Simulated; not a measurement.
# Li3Sb, a composed functional: a self-consistent calculation at fixed positions

Program: an electronic-structure code (development build), plane waves with its own PAW datasets. The cell is strained, with displaced atoms. It was generated, and needn't be a real material.

## Input

Lengths are in Å, energies in eV and positions fractional. Keys for the starting density, mixing and convergence are left out.

```yaml
crystal:
  lattice:
    - [0.011121, 3.317199, 3.3823]
    - [3.322444, 0.014347, 3.379074]
    - [3.320389, 3.311918, 0.016402]
  atoms:
    - { symbol: Li, position: [0.223231, 0.316265, 0.164516] }
    - { symbol: Li, position: [0.746304, 0.739225, 0.725283] }
    - { symbol: Sb, position: [0.03644, 0.979672, 0.952699] }
    - { symbol: Li, position: [0.537132, 0.52656, 0.506456] }
kpoints:
  mp_grid: { grid: [5, 5, 5], shift: [0.5, 0.5, 0.0] }
magnetization:
  spin_polarized: false
scf:
  occupations: { method: gaussian, width: 0.0254 }
  lower_state_search: "off"
hamiltonian:
  pseudopotentials: { kind: paw }
  xc: { exchange: r2scan, correlation: pbe }
basis:
  ecutwfc: 500
```

## Result

- Free energy: -7117.0332 eV per cell, -1779.2583 eV per atom (its zero depends on the PAW datasets)
- Energy extrapolated to zero smearing: -7117.0332 eV per cell
- Valence electrons: 24
- k-points at the start of the run: 63
- Spin: not polarised

Electrons near each atom are the smooth valence density's integral over a sphere (radii in Å: Li 1.40, Sb 1.40). The spheres may overlap, only waves up to 11 Å⁻¹ are summed, and the values aren't ionic charges.

| Atom | Electrons |
|---|---|
| Li 1 | 2.73 |
| Li 2 | 2.68 |
| Sb 3 | 13.22 |
| Li 4 | 2.48 |

Long-wave Fourier components of the smooth valence density, as its integral over the cell times exp(-iG·r), in electrons:

| h k l | d, Å | Re | Im |
|---|---|---|---|
| 1 1 1 | 3.863 | 8.66 | 3.00 |
| 1 0 0 | 3.846 | 8.80 | -1.94 |
| 0 1 0 | 3.841 | 7.65 | 1.92 |
| 0 0 1 | 3.838 | 8.97 | 3.53 |
| 1 1 0 | 3.372 | 7.65 | -1.45 |
| 0 1 1 | 3.316 | 6.82 | 2.91 |
| 1 0 1 | 3.307 | 8.05 | -1.50 |
| 1 2 1 | 2.369 | 11.0 | 1.57 |
| 2 1 1 | 2.368 | 11.2 | -0.10 |
| 1 0 -1 | 2.360 | 10.7 | -4.59 |
| 0 1 -1 | 2.354 | 11.0 | -2.81 |
| 1 1 2 | 2.345 | 10.1 | 4.33 |
| 1 -1 0 | 2.338 | 10.9 | -1.68 |
| 2 2 1 | 2.033 | 4.39 | 1.62 |

This state isn't known to be the ground state.
